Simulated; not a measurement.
# In2Nd6, PBEsol: a self-consistent calculation at fixed positions

Program: an electronic-structure code (development build), plane waves with its own PAW datasets. The cell is strained, with displaced atoms. It was generated, and needn't be a real material.

## Input

Lengths are in Å, energies in eV and positions fractional. Keys for the starting density, mixing and convergence are left out.

```yaml
crystal:
  lattice:
    - [5.022805, 0.086857, -4.858078]
    - [0.031376, 4.959818, -0.055481]
    - [5.094883, -0.024105, 4.930156]
  atoms:
    - { symbol: In, position: [0.019187, 0.978424, 0.003424] }
    - { symbol: In, position: [0.508529, 0.984005, 0.467541] }
    - { symbol: Nd, position: [0.253676, 0.500162, 0.736406] }
    - { symbol: Nd, position: [0.765734, 0.507489, 0.253796] }
    - { symbol: Nd, position: [0.020612, 0.988768, 0.483528] }
    - { symbol: Nd, position: [0.506895, 0.00714, 0.998011] }
    - { symbol: Nd, position: [0.264837, 0.547629, 0.252581] }
    - { symbol: Nd, position: [0.750632, 0.527719, 0.722191] }
kpoints:
  mp_grid: { grid: [3, 4, 3], shift: [0.5, 0.5, 0.5] }
magnetization:
  spin_polarized: false
scf:
  occupations: { method: methfessel_paxton, width: 0.1276 }
  lower_state_search: "off"
hamiltonian:
  pseudopotentials: { kind: paw }
  xc: pbesol
basis:
  ecutwfc: 420
```

## Result

- Free energy: -54456.1019 eV per cell, -6807.0127 eV per atom (its zero depends on the PAW datasets)
- Energy extrapolated to zero smearing: -54456.0928 eV per cell
- Valence electrons: 110
- k-points at the start of the run: 18
- Spin: not polarised

Electrons near each atom are the smooth valence density's integral over a sphere (radii in Å: In 1.40, Nd 1.40). The spheres may overlap, only waves up to 11 Å⁻¹ are summed, and the values aren't ionic charges.

| Atom | Electrons |
|---|---|
| In 1 | 11.48 |
| In 2 | 11.52 |
| Nd 3 | 11.56 |
| Nd 4 | 11.58 |
| Nd 5 | 11.61 |
| Nd 6 | 11.56 |
| Nd 7 | 11.63 |
| Nd 8 | 11.57 |

Long-wave Fourier components of the smooth valence density, as its integral over the cell times exp(-iG·r), in electrons:

| h k l | d, Å | Re | Im |
|---|---|---|---|
| 0 0 1 | 7.086 | -3.32 | -3.95 |
| 1 0 0 | 6.982 | -0.31 | -1.82 |
| 1 0 1 | 5.058 | 0.26 | -0.58 |
| 0 1 0 | 4.959 | 0.88 | 8.11 |
| 1 0 -1 | 4.893 | 0.27 | -1.50 |
| 1 1 0 | 4.091 | 0.82 | -0.48 |
| 0 1 -1 | 4.077 | 1.03 | 2.01 |
| 0 1 1 | 4.048 | 4.71 | -4.04 |
| 1 -1 0 | 3.996 | -0.96 | -2.77 |
| 1 1 1 | 3.564 | 0.91 | 0.00 |
| 0 0 2 | 3.543 | 1.41 | 1.52 |
| 1 1 -1 | 3.523 | 2.65 | 4.75 |
| 1 -1 1 | 3.518 | 0.86 | 2.97 |
| 2 0 0 | 3.491 | 1.46 | -2.26 |

This state isn't known to be the ground state.
